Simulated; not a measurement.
# AlTe, HSE06: a self-consistent calculation at fixed positions

Program: an electronic-structure code (development build), plane waves with its own PAW datasets. The cell is a known structure type with other elements put in, then strained and with its atoms displaced. It was generated, and needn't be a real material.

## Input

Lengths are in Å, energies in eV and positions fractional. Keys for the starting density, mixing and convergence are left out.

```yaml
crystal:
  lattice:
    - [3.310949, 0.076077, -0.097112]
    - [0.076077, 3.444629, 0.026857]
    - [-0.097112, 0.026857, 3.187062]
  atoms:
    - { symbol: Al, position: [0.920604, 0.94111, 0.062241] }
    - { symbol: Te, position: [0.437844, 0.475826, 0.44218] }
kpoints:
  mp_grid: { grid: [4, 4, 4], shift: [0, 0, 0] }
magnetization:
  spin_polarized: false
scf:
  occupations: { method: gaussian, width: 0.0411 }
hamiltonian:
  pseudopotentials: { kind: paw }
  xc: hse06
basis:
  ecutwfc: 420
```

## Result

The hybrid ran on the mesh above. Its free energy and density were then corrected to a 5×5×6 mesh, by adding the change that a PBE run showed between the two meshes.

- Free energy: -7521.1085 eV per cell, -3760.5542 eV per atom (its zero depends on the PAW datasets)
- Valence electrons: 19
- k-points at the start of the run: 36
- Spin: not polarised

Electrons near each atom are the smooth valence density's integral over a sphere (radii in Å: Al 1.40, Te 1.40). The spheres may overlap, only waves up to 11 Å⁻¹ are summed, and the values aren't ionic charges.

| Atom | Electrons |
|---|---|
| Al 1 | 2.26 |
| Te 2 | 14.41 |

Long-wave Fourier components of the smooth valence density, as its integral over the cell times exp(-iG·r), in electrons:

| h k l | d, Å | Re | Im |
|---|---|---|---|
| 0 1 0 | 3.442 | -9.62 | -1.28 |
| 1 0 0 | 3.304 | -8.80 | -3.54 |
| 0 0 1 | 3.183 | -8.68 | -3.80 |
| 1 1 0 | 2.440 | 6.59 | 4.01 |
| 1 0 -1 | 2.364 | 7.40 | 0.23 |
| 0 1 1 | 2.358 | 6.44 | 3.62 |
| 1 -1 0 | 2.331 | 7.03 | 1.70 |
| 0 1 -1 | 2.316 | 7.00 | -1.50 |
| 1 0 1 | 2.226 | 4.96 | 4.69 |
| 1 1 -1 | 1.966 | -5.79 | -1.18 |
| 1 -1 -1 | 1.932 | -5.78 | 0.61 |
| 1 1 1 | 1.907 | -3.59 | -4.48 |
| 1 -1 1 | 1.833 | -4.54 | -2.92 |
| 0 2 0 | 1.721 | 4.34 | 1.29 |

This state isn't known to be the ground state.
